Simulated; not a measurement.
# Ge2Co2Cr2Cl, HSE06: a self-consistent calculation at fixed positions

Program: an electronic-structure code (development build), plane waves with its own PAW datasets. The cell is a crystal's, with a point defect. It was generated, and needn't be a real material.

## Input

Lengths are in Å, energies in eV and positions fractional. Keys for the starting density, mixing and convergence are left out.

```yaml
crystal:
  lattice:
    - [4.619271, 0.021857, 0.03994]
    - [-2.290707, 3.953721, 0.042207]
    - [0.050217, 0.09027, 5.550482]
  atoms:
    - { symbol: Ge, position: [0.31432, 0.656033, 0.731446] }
    - { symbol: Ge, position: [0.699395, 0.360533, 0.275687] }
    - { symbol: Co, position: [0.342787, 0.623738, 0.254969] }
    - { symbol: Co, position: [0.670792, 0.350329, 0.744405] }
    - { symbol: Cr, position: [0.977519, 0.99582, 0.035221] }
    - { symbol: Cr, position: [0.991023, 0.923586, 0.502233] }
    - { symbol: Cl, position: [0.676312, 0.549594, 0.019999] }
kpoints:
  mp_grid: { grid: [3, 3, 2], shift: [0, 0, 0] }
magnetization:
  spin_polarized: false
scf:
  occupations: { method: fermi_dirac }
hamiltonian:
  pseudopotentials: { kind: paw }
  xc: hse06
total_charge: -2
basis:
  ecutwfc: 420
```

## Result

The hybrid ran on the mesh above. Its free energy and density were then corrected to a 5×5×3 mesh, by adding the change that a PBE run showed between the two meshes.

- Free energy: -26628.0159 eV per cell, -3804.0023 eV per atom (its zero depends on the PAW datasets)
- Valence electrons: 99
- k-points at the start of the run: 10
- Spin: not polarised

Electrons near each atom are the smooth valence density's integral over a sphere (radii in Å: Ge 1.40, Co 1.39, Cr 1.40, Cl 1.28). The spheres may overlap, only waves up to 11 Å⁻¹ are summed, and the values aren't ionic charges.

| Atom | Electrons |
|---|---|
| Ge 1 | 13.09 |
| Ge 2 | 14.48 |
| Co 3 | 17.07 |
| Co 4 | 17.79 |
| Cr 5 | 14.33 |
| Cr 6 | 13.39 |
| Cl 7 | 8.74 |

Long-wave Fourier components of the smooth valence density, as its integral over the cell times exp(-iG·r), in electrons:

| h k l | d, Å | Re | Im |
|---|---|---|---|
| 0 0 1 | 5.548 | 0.85 | -3.19 |
| 1 0 0 | 4.006 | -2.62 | 7.33 |
| 1 -1 0 | 3.975 | 3.38 | -5.58 |
| 0 1 0 | 3.963 | -15.5 | 6.05 |
| 1 0 1 | 3.297 | -3.73 | 2.08 |
| 0 1 1 | 3.274 | 3.75 | -2.02 |
| 1 -1 -1 | 3.232 | -3.05 | 8.58 |
| 1 -1 1 | 3.230 | 13.0 | -2.77 |
| 1 0 -1 | 3.201 | 2.75 | 5.36 |
| 0 1 -1 | 3.177 | -4.42 | -3.53 |
| 0 0 2 | 2.774 | -22.2 | -4.10 |
| 1 0 2 | 2.315 | 28.2 | -0.55 |
| 2 -1 0 | 2.309 | 52.2 | -2.76 |
| 0 1 2 | 2.307 | 37.9 | 1.47 |

This state isn't known to be the ground state.
